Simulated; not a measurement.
# Ag4Al4O8, PBE: a self-consistent calculation at fixed positions

Program: an electronic-structure code (development build), plane waves with its own PAW datasets. The cell is a slab in vacuum. It was generated, and needn't be a real material.

## Input

Lengths are in Å, energies in eV and positions fractional. Keys for the starting density, mixing and convergence are left out.

```yaml
crystal:
  lattice:
    - [11.701337, 0.0, 0.0]
    - [0.024209, -2.905959, 0.0]
    - [0.0, 0.0, 16.284995]
  atoms:
    - { symbol: Ag, position: [0.250554, 0.19515, 0.138038] }
    - { symbol: Ag, position: [0.243316, 0.693506, 0.305541] }
    - { symbol: Ag, position: [0.74265, 0.23132, 0.017046] }
    - { symbol: Ag, position: [0.736215, 0.683436, 0.189359] }
    - { symbol: Al, position: [0.000288, 0.735068, 0.078039] }
    - { symbol: Al, position: [0.988211, 0.176564, 0.237609] }
    - { symbol: Al, position: [0.503133, 0.722508, 0.085676] }
    - { symbol: Al, position: [0.488626, 0.19765, 0.242779] }
    - { symbol: O, position: [0.064187, 0.221634, 0.131248] }
    - { symbol: O, position: [0.055006, 0.687974, 0.297261] }
    - { symbol: O, position: [0.575438, 0.236036, 0.025595] }
    - { symbol: O, position: [0.575366, 0.704034, 0.188328] }
    - { symbol: O, position: [0.417466, 0.237942, 0.131234] }
    - { symbol: O, position: [0.410897, 0.662004, 0.287578] }
    - { symbol: O, position: [0.921668, 0.24932, 0.025216] }
    - { symbol: O, position: [0.918953, 0.707322, 0.177774] }
kpoints:
  mp_grid: { grid: [2, 6, 1], shift: [0.5, 0.0, 0.0] }
magnetization:
  spin_polarized: false
scf:
  occupations: { method: fermi_dirac, width: 0.0457 }
  lower_state_search: "off"
hamiltonian:
  pseudopotentials: { kind: paw }
  xc: pbe
basis:
  ecutwfc: 420
```

## Result

- Free energy: -37056.6608 eV per cell, -2316.0413 eV per atom (its zero depends on the PAW datasets)
- Energy extrapolated to zero smearing: -37056.6597 eV per cell
- Valence electrons: 136
- k-points at the start of the run: 6
- Spin: not polarised

Electrons near each atom are the smooth valence density's integral over a sphere (radii in Å: Ag 1.40, Al 1.40, O 0.95). The spheres may overlap, only waves up to 11 Å⁻¹ are summed, and the values aren't ionic charges.

| Atom | Electrons |
|---|---|
| Ag 1 | 18.21 |
| Ag 2 | 18.12 |
| Ag 3 | 18.22 |
| Ag 4 | 18.34 |
| Al 5 | 3.63 |
| Al 6 | 3.27 |
| Al 7 | 3.35 |
| Al 8 | 3.27 |
| O 9 | 5.84 |
| O 10 | 5.67 |
| O 11 | 5.72 |
| O 12 | 5.88 |
| O 13 | 5.84 |
| O 14 | 5.78 |
| O 15 | 5.70 |
| O 16 | 5.82 |

Long-wave Fourier components of the smooth valence density, as its integral over the cell times exp(-iG·r), in electrons:

| h k l | d, Å | Re | Im |
|---|---|---|---|
| 0 0 1 | 16.285 | 58.1 | -92.4 |
| 1 0 0 | 11.701 | -0.90 | 0.72 |
| 1 0 1 | 9.502 | -16.7 | 25.3 |
| 1 0 -1 | 9.502 | 13.4 | 24.4 |
| 0 0 2 | 8.143 | -21.8 | -44.7 |
| 1 0 2 | 6.684 | 13.1 | 28.8 |
| 1 0 -2 | 6.684 | -12.6 | 25.0 |
| 2 0 0 | 5.851 | -33.3 | -2.62 |
| 2 0 1 | 5.506 | -14.3 | 20.9 |
| 2 0 -1 | 5.506 | -11.4 | -23.1 |
| 0 0 3 | 5.428 | -1.33 | 0.42 |
| 1 0 3 | 4.924 | 1.35 | -0.69 |
| 1 0 -3 | 4.924 | 2.30 | 2.05 |
| 2 0 2 | 4.751 | 4.95 | 7.66 |

This state isn't known to be the ground state.
